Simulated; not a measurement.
# Cl10Pb2, RPBE: a self-consistent calculation at fixed positions

Program: an electronic-structure code (development build), plane waves with its own PAW datasets. The cell is a known structure type with other elements put in, at an estimated volume. It was generated, and needn't be a real material.

## Input

Lengths are in Å, energies in eV and positions fractional. Keys for the starting density, mixing and convergence are left out.

```yaml
crystal:
  lattice:
    - [4.071892, 5.798742, 0.0]
    - [4.071892, -5.798742, 0.0]
    - [2.268458, 0.0, -8.235583]
  atoms:
    - { symbol: Cl, position: [0.2885, 0.7115, 0.75] }
    - { symbol: Cl, position: [0.7115, 0.2885, 0.25] }
    - { symbol: Cl, position: [0.3818, 0.2544, 0.6635] }
    - { symbol: Cl, position: [0.7456, 0.6182, 0.8365] }
    - { symbol: Cl, position: [0.6182, 0.7456, 0.3365] }
    - { symbol: Cl, position: [0.2544, 0.3818, 0.1635] }
    - { symbol: Cl, position: [0.1234, 0.8654, 0.4376] }
    - { symbol: Cl, position: [0.1346, 0.8766, 0.0624] }
    - { symbol: Cl, position: [0.8766, 0.1346, 0.5624] }
    - { symbol: Cl, position: [0.8654, 0.1234, 0.9376] }
    - { symbol: Pb, position: [0.0717, 0.9283, 0.75] }
    - { symbol: Pb, position: [0.9283, 0.0717, 0.25] }
kpoints:
  mp_grid: { grid: [3, 3, 3], shift: [0.5, 0.5, 0.0] }
magnetization:
  spin_polarized: false
scf:
  occupations: { method: fermi_dirac }
  lower_state_search: "off"
hamiltonian:
  pseudopotentials: { kind: paw }
  xc: rpbe
basis:
  ecutwfc: 420
```

## Result

- Free energy: -34679.6313 eV per cell, -2889.9693 eV per atom (its zero depends on the PAW datasets)
- Energy extrapolated to zero smearing: -34679.3736 eV per cell
- Valence electrons: 98
- k-points at the start of the run: 10
- Spin: not polarised

Electrons near each atom are the smooth valence density's integral over a sphere (radii in Å: Cl 1.28, Pb 1.40). The spheres may overlap, only waves up to 11 Å⁻¹ are summed, and the values aren't ionic charges.

| Atom | Electrons |
|---|---|
| Cl 1 | 6.08 |
| Cl 2 | 6.08 |
| Cl 3 | 6.09 |
| Cl 4 | 6.09 |
| Cl 5 | 6.09 |
| Cl 6 | 6.09 |
| Cl 7 | 6.10 |
| Cl 8 | 6.10 |
| Cl 9 | 6.10 |
| Cl 10 | 6.10 |
| Pb 11 | 11.86 |
| Pb 12 | 11.86 |

Long-wave Fourier components of the smooth valence density, as its integral over the cell times exp(-iG·r), in electrons:

| h k l | d, Å | Re | Im |
|---|---|---|---|
| 0 1 0 | 6.502 | 25.6 | 0.00 |
| 1 0 0 | 6.502 | 25.6 | 0.00 |
| 1 -1 0 | 5.799 | 18.6 | 0.00 |
| 0 1 1 | 5.756 | -15.1 | 0.00 |
| 1 0 1 | 5.756 | 15.1 | 0.00 |
| 1 -1 1 | 4.741 | 16.1 | 0.00 |
| 1 -1 -1 | 4.741 | -16.1 | 0.00 |
| 0 1 -1 | 4.632 | 6.99 | 0.00 |
| 1 0 -1 | 4.632 | -6.99 | 0.00 |
| 0 0 2 | 4.118 | -23.8 | 0.00 |
| 1 1 0 | 3.926 | 33.4 | 0.00 |
| 0 1 2 | 3.886 | -15.9 | 0.00 |
| 1 0 2 | 3.886 | -15.9 | 0.00 |
| 1 -2 0 | 3.468 | -5.79 | 0.00 |

This state isn't known to be the ground state.
